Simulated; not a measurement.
# Si4Ca2Cu4, r2SCAN: a self-consistent calculation at fixed positions

Program: an electronic-structure code (development build), plane waves with its own PAW datasets. The cell is a slab in vacuum. It was generated, and needn't be a real material.

## Input

Lengths are in Å, energies in eV and positions fractional. Keys for the starting density, mixing and convergence are left out.

```yaml
crystal:
  lattice:
    - [4.244031, 0.0, 0.0]
    - [2.234681, 5.34543, 0.0]
    - [0.0, 0.0, 24.23551188]
  atoms:
    - { symbol: Si, position: [0.370413, 0.249056, 0.350725], spin: 0.0 }
    - { symbol: Si, position: [0.238407, 0.53892, 0.5103562], spin: 0.0 }
    - { symbol: Si, position: [0.571227, 0.848144, 0.3869156], spin: 0.0 }
    - { symbol: Si, position: [0.449996, 0.135694, 0.54857692], spin: 0.0 }
    - { symbol: Ca, position: [0.916505, 0.190513, 0.44817297], spin: 0.0 }
    - { symbol: Ca, position: [0.769639, 0.470536, 0.60859511], spin: 0.0 }
    - { symbol: Cu, position: [0.187863, 0.619265, 0.4080564], spin: 1.0 }
    - { symbol: Cu, position: [0.062896, 0.912346, 0.56916783], spin: -1.0 }
    - { symbol: Cu, position: [0.620993, 0.774913, 0.48675687], spin: 1.0 }
    - { symbol: Cu, position: [0.480676, 0.060124, 0.649275], spin: -1.0 }
kpoints:
  mp_grid: { grid: [5, 4, 1], shift: [0.5, 0.0, 0.0] }
magnetization:
  spin_polarized: true
scf:
  occupations: { method: fermi_dirac }
hamiltonian:
  pseudopotentials: { kind: paw }
  xc: r2scan
efield:
  axis: 3
  dipole_correction: true
basis:
  ecutwfc: 500
```

## Result

- Free energy: -32722.5523 eV per cell, -3272.2552 eV per atom (its zero depends on the PAW datasets)
- Energy extrapolated to zero smearing: -32722.4580 eV per cell
- Valence electrons: 112
- k-points at the start of the run: 11
- Spin: collinear, with every site's spin moment under 0.01 μB

Electrons near each atom are the smooth valence density's integral over a sphere (radii in Å: Si 1.40, Ca 1.40, Cu 1.40). The spheres may overlap, only waves up to 11 Å⁻¹ are summed, and the values aren't ionic charges.

| Atom | Electrons |
|---|---|
| Si 1 | 3.05 |
| Si 2 | 3.45 |
| Si 3 | 3.28 |
| Si 4 | 3.48 |
| Ca 5 | 8.44 |
| Ca 6 | 8.36 |
| Cu 7 | 18.56 |
| Cu 8 | 18.51 |
| Cu 9 | 18.60 |
| Cu 10 | 18.19 |

Long-wave Fourier components of the smooth valence density, as its integral over the cell times exp(-iG·r), in electrons:

| h k l | d, Å | Re | Im |
|---|---|---|---|
| 0 0 1 | 24.235 | -93.0 | 10.1 |
| 0 0 2 | 12.118 | 48.0 | -10.8 |
| 0 0 3 | 8.079 | -3.69 | 0.96 |
| 0 0 4 | 6.059 | -19.3 | 11.7 |
| 0 1 0 | 5.345 | 16.9 | 20.9 |
| 0 1 1 | 5.220 | -4.41 | -2.51 |
| 0 1 -1 | 5.220 | -19.6 | -41.5 |
| 0 1 2 | 4.891 | -8.37 | -4.45 |
| 0 1 -2 | 4.891 | 12.3 | 50.4 |
| 0 0 5 | 4.847 | 18.6 | -16.9 |
| 0 1 3 | 4.458 | 10.3 | 1.55 |
| 0 1 -3 | 4.458 | -2.70 | -40.8 |
| 0 0 6 | 4.039 | -7.07 | 10.6 |
| 0 1 4 | 4.008 | 1.15 | 2.62 |

This state isn't known to be the ground state.
